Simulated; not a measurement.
# Rh2SmP2, a composed functional: a self-consistent calculation at fixed positions

Program: an electronic-structure code (development build), plane waves with its own PAW datasets. The cell is a known structure type with other elements put in, then strained and with its atoms displaced. It was generated, and needn't be a real material.

## Input

Lengths are in Å, energies in eV and positions fractional. Keys for the starting density, mixing and convergence are left out.

```yaml
crystal:
  lattice:
    - [0.03239, 4.080045, -0.114992]
    - [4.043876, 0.03239, 0.049707]
    - [1.978501, 2.19417, -4.908394]
  atoms:
    - { symbol: Rh, position: [0.831693, 0.26522, 0.501567] }
    - { symbol: Rh, position: [0.18203, 0.777693, 0.501926] }
    - { symbol: Sm, position: [0.030362, 0.94609, 0.987746] }
    - { symbol: P, position: [0.359625, 0.394767, 0.220971] }
    - { symbol: P, position: [0.605524, 0.634606, 0.758054] }
kpoints:
  mp_grid: { grid: [5, 5, 4], shift: [0.5, 0.5, 0.0] }
magnetization:
  spin_polarized: false
scf:
  occupations: { method: fermi_dirac, width: 0.0886 }
  lower_state_search: "off"
hamiltonian:
  pseudopotentials: { kind: paw }
  xc:
    exchange: { pbe: { weight: 1.0, kappa: 0.875, mu: 0.204 } }
    correlation: lda
basis:
  ecutwfc: 420
```

## Result

- Free energy: -22720.5139 eV per cell, -4544.1028 eV per atom (its zero depends on the PAW datasets)
- Energy extrapolated to zero smearing: -22720.3163 eV per cell
- Valence electrons: 60
- k-points at the start of the run: 51
- Spin: not polarised

Electrons near each atom are the smooth valence density's integral over a sphere (radii in Å: Rh 1.40, Sm 1.40, P 1.39). The spheres may overlap, only waves up to 11 Å⁻¹ are summed, and the values aren't ionic charges.

| Atom | Electrons |
|---|---|
| Rh 1 | 16.97 |
| Rh 2 | 16.83 |
| Sm 3 | 13.87 |
| P 4 | 5.53 |
| P 5 | 5.36 |

Long-wave Fourier components of the smooth valence density, as its integral over the cell times exp(-iG·r), in electrons:

| h k l | d, Å | Re | Im |
|---|---|---|---|
| 0 0 1 | 4.869 | -15.2 | 1.31 |
| 1 0 1 | 3.837 | -5.08 | -1.35 |
| 0 1 0 | 3.767 | 7.06 | 3.78 |
| 0 1 1 | 3.701 | 4.53 | 4.53 |
| 1 0 0 | 3.685 | 17.9 | -2.90 |
| 1 1 1 | 2.894 | -7.13 | 5.75 |
| 1 -1 0 | 2.846 | -7.68 | -5.18 |
| 1 0 2 | 2.612 | 17.3 | -0.53 |
| 0 1 -1 | 2.563 | 7.84 | 1.76 |
| 1 -1 1 | 2.521 | 22.6 | -1.78 |
| 1 1 2 | 2.513 | 23.4 | -1.09 |
| 0 1 2 | 2.500 | 8.23 | 3.29 |
| 1 0 -1 | 2.471 | -0.15 | -1.55 |
| 1 1 0 | 2.464 | 22.9 | -1.86 |

This state isn't known to be the ground state.
